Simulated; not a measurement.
# B3NaBa4N6Br, r2SCAN: a self-consistent calculation at fixed positions

Program: an electronic-structure code (development build), plane waves with its own PAW datasets. The cell is a crystal's, with a point defect. It was generated, and needn't be a real material.

## Input

Lengths are in Å, energies in eV and positions fractional. Keys for the starting density, mixing and convergence are left out.

```yaml
crystal:
  lattice:
    - [-4.065636, 4.213988, 4.111288]
    - [4.139148, -4.173573, 4.144386]
    - [4.145701, 4.253639, -4.070874]
  atoms:
    - { symbol: B, position: [0.005674, 0.50063, 0.510514] }
    - { symbol: B, position: [0.497747, 0.997115, 0.48552] }
    - { symbol: B, position: [0.508946, 0.509109, 0.012487] }
    - { symbol: Na, position: [0.001076, 0.989575, 0.99075] }
    - { symbol: Ba, position: [0.4934, 0.497222, 0.503475] }
    - { symbol: Ba, position: [0.497577, 0.992164, 0.991475] }
    - { symbol: Ba, position: [0.992305, 0.992344, 0.494064] }
    - { symbol: Ba, position: [0.999368, 0.493297, 0.000812] }
    - { symbol: "N", position: [0.996687, 0.336488, 0.336796] }
    - { symbol: "N", position: [0.345615, 0.015943, 0.337701] }
    - { symbol: "N", position: [0.991795, 0.659091, 0.670163] }
    - { symbol: "N", position: [0.668646, 0.025898, 0.669967] }
    - { symbol: "N", position: [0.317278, 0.322221, 0.001748] }
    - { symbol: "N", position: [0.668174, 0.676813, 0.004793] }
    - { symbol: Br, position: [0.469181, 0.255724, 0.741022] }
kpoints:
  mp_grid: { grid: [3, 3, 3], shift: [0.5, 0.5, 0.0] }
magnetization:
  spin_polarized: false
scf:
  occupations: { method: fermi_dirac }
  lower_state_search: "off"
hamiltonian:
  pseudopotentials: { kind: paw }
  xc: r2scan
basis:
  ecutwfc: 500
```

## Result

- Free energy: -30928.6716 eV per cell, -2061.9114 eV per atom (its zero depends on the PAW datasets)
- Energy extrapolated to zero smearing: -30928.6140 eV per cell
- Valence electrons: 95
- k-points at the start of the run: 14
- Spin: not polarised

Electrons near each atom are the smooth valence density's integral over a sphere (radii in Å: B 1.15, Na 1.40, Ba 1.40, N 1.02, Br 1.40). The spheres may overlap, only waves up to 11 Å⁻¹ are summed, and the values aren't ionic charges.

| Atom | Electrons |
|---|---|
| B 1 | 4.17 |
| B 2 | 4.23 |
| B 3 | 3.92 |
| Na 4 | 8.21 |
| Ba 5 | 7.38 |
| Ba 6 | 7.35 |
| Ba 7 | 7.38 |
| Ba 8 | 7.34 |
| N 9 | 4.99 |
| N 10 | 5.03 |
| N 11 | 4.98 |
| N 12 | 4.98 |
| N 13 | 4.83 |
| N 14 | 5.00 |
| Br 15 | 6.57 |

Long-wave Fourier components of the smooth valence density, as its integral over the cell times exp(-iG·r), in electrons:

| h k l | d, Å | Re | Im |
|---|---|---|---|
| 0 0 1 | 5.978 | 5.30 | 6.10 |
| 1 0 0 | 5.938 | 0.56 | -0.74 |
| 0 1 0 | 5.899 | 5.75 | -5.92 |
| 0 1 -1 | 5.883 | 0.52 | 1.47 |
| 1 -1 0 | 5.865 | 6.31 | -5.36 |
| 1 0 -1 | 5.796 | 5.49 | 4.59 |
| 1 -1 1 | 4.233 | 8.89 | 0.82 |
| 1 -1 -1 | 4.141 | -0.24 | 0.21 |
| 1 1 -1 | 4.127 | 7.76 | -1.84 |
| 1 0 1 | 3.473 | -4.93 | -3.09 |
| 0 1 1 | 3.439 | -1.80 | 1.51 |
| 0 1 -2 | 3.429 | -4.98 | 1.74 |
| 1 1 0 | 3.428 | -8.04 | 4.17 |
| 2 -1 0 | 3.408 | -6.84 | 2.14 |

This state isn't known to be the ground state.
